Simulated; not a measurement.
# S8I8Bi8, a composed functional: a self-consistent calculation at fixed positions

Program: an electronic-structure code (development build), plane waves with its own PAW datasets. The cell is disordered. It was generated, and needn't be a real material.

## Input

Lengths are in Å, energies in eV and positions fractional. Keys for the starting density, mixing and convergence are left out.

```yaml
crystal:
  lattice:
    - [9.418526, 1.247586, 2.042101]
    - [0.322444, 9.658397, 0.501308]
    - [-0.593261, -0.426293, 8.882551]
  atoms:
    - { symbol: S, position: [0.5473, 0.797935, 0.836943] }
    - { symbol: S, position: [0.42763, 0.345335, 0.477997] }
    - { symbol: S, position: [0.167507, 0.272208, 0.31974] }
    - { symbol: S, position: [0.714079, 0.858817, 0.072249] }
    - { symbol: S, position: [0.299971, 0.663513, 0.86848] }
    - { symbol: S, position: [0.847744, 0.531834, 0.377605] }
    - { symbol: S, position: [0.625358, 0.60868, 0.193667] }
    - { symbol: S, position: [0.393016, 0.45428, 0.16278] }
    - { symbol: I, position: [0.272093, 0.110931, 0.007798] }
    - { symbol: I, position: [0.612545, 0.14296, 0.924667] }
    - { symbol: I, position: [0.800999, 0.198676, 0.512966] }
    - { symbol: I, position: [0.785745, 0.304753, 0.154117] }
    - { symbol: I, position: [0.16084, 0.956534, 0.521438] }
    - { symbol: I, position: [0.47651, 0.729045, 0.512901] }
    - { symbol: I, position: [0.982845, 0.756399, 0.838046] }
    - { symbol: I, position: [0.438117, 0.060941, 0.646762] }
    - { symbol: Bi, position: [0.971787, 0.110071, 0.846969] }
    - { symbol: Bi, position: [0.984683, 0.986406, 0.212693] }
    - { symbol: Bi, position: [0.103817, 0.453866, 0.026288] }
    - { symbol: Bi, position: [0.940631, 0.440976, 0.699593] }
    - { symbol: Bi, position: [0.328958, 0.798633, 0.184738] }
    - { symbol: Bi, position: [0.57852, 0.454767, 0.740687] }
    - { symbol: Bi, position: [0.791355, 0.844778, 0.518014] }
    - { symbol: Bi, position: [0.175121, 0.602529, 0.46655] }
kpoints:
  mp_grid: { grid: [2, 2, 2], shift: [0.5, 0.0, 0.5] }
magnetization:
  spin_polarized: false
scf:
  occupations: { method: cold, width: 0.0888 }
  lower_state_search: "off"
hamiltonian:
  pseudopotentials: { kind: paw }
  xc:
    exchange: { pbe: { weight: 1.0, kappa: 1.033, mu: 0.2773 } }
    correlation: pbe
total_charge: 2
basis:
  ecutwfc: 420
```

## Result

- Free energy: -167927.0576 eV per cell, -6996.9607 eV per atom (its zero depends on the PAW datasets)
- Energy extrapolated to zero smearing: -167927.0522 eV per cell
- Valence electrons: 302
- k-points at the start of the run: 4
- Spin: not polarised

Electrons near each atom are the smooth valence density's integral over a sphere (radii in Å: S 1.32, I 1.40, Bi 1.40). The spheres may overlap, only waves up to 11 Å⁻¹ are summed, and the values aren't ionic charges.

| Atom | Electrons |
|---|---|
| S 1 | 4.88 |
| S 2 | 4.85 |
| S 3 | 4.88 |
| S 4 | 4.85 |
| S 5 | 4.95 |
| S 6 | 4.91 |
| S 7 | 4.84 |
| S 8 | 4.87 |
| I 9 | 14.94 |
| I 10 | 14.94 |
| I 11 | 15.00 |
| I 12 | 14.93 |
| I 13 | 15.00 |
| I 14 | 14.96 |
| I 15 | 14.94 |
| I 16 | 14.91 |
| Bi 17 | 12.55 |
| Bi 18 | 12.56 |
| Bi 19 | 12.46 |
| Bi 20 | 12.60 |
| Bi 21 | 12.50 |
| Bi 22 | 12.46 |
| Bi 23 | 12.49 |
| Bi 24 | 12.49 |

Long-wave Fourier components of the smooth valence density, as its integral over the cell times exp(-iG·r), in electrons:

| h k l | d, Å | Re | Im |
|---|---|---|---|
| 0 1 0 | 9.531 | 19.8 | -3.19 |
| 1 0 0 | 9.479 | 14.7 | 0.46 |
| 0 0 1 | 8.824 | -7.26 | 19.5 |
| 1 1 0 | 7.390 | 27.7 | -12.8 |
| 1 0 1 | 6.965 | -4.82 | -10.6 |
| 0 1 -1 | 6.550 | -0.79 | -31.3 |
| 0 1 1 | 6.403 | 4.29 | -20.1 |
| 1 -1 0 | 6.206 | -24.1 | 0.46 |
| 1 0 -1 | 6.049 | 18.5 | 2.90 |
| 1 1 1 | 5.941 | -24.5 | -9.93 |
| 1 1 -1 | 5.425 | 0.52 | 27.4 |
| 1 -1 1 | 5.353 | 19.7 | -14.6 |
| 1 -1 -1 | 4.839 | -18.7 | 2.49 |
| 0 2 0 | 4.766 | -1.04 | -9.65 |

This state isn't known to be the ground state.
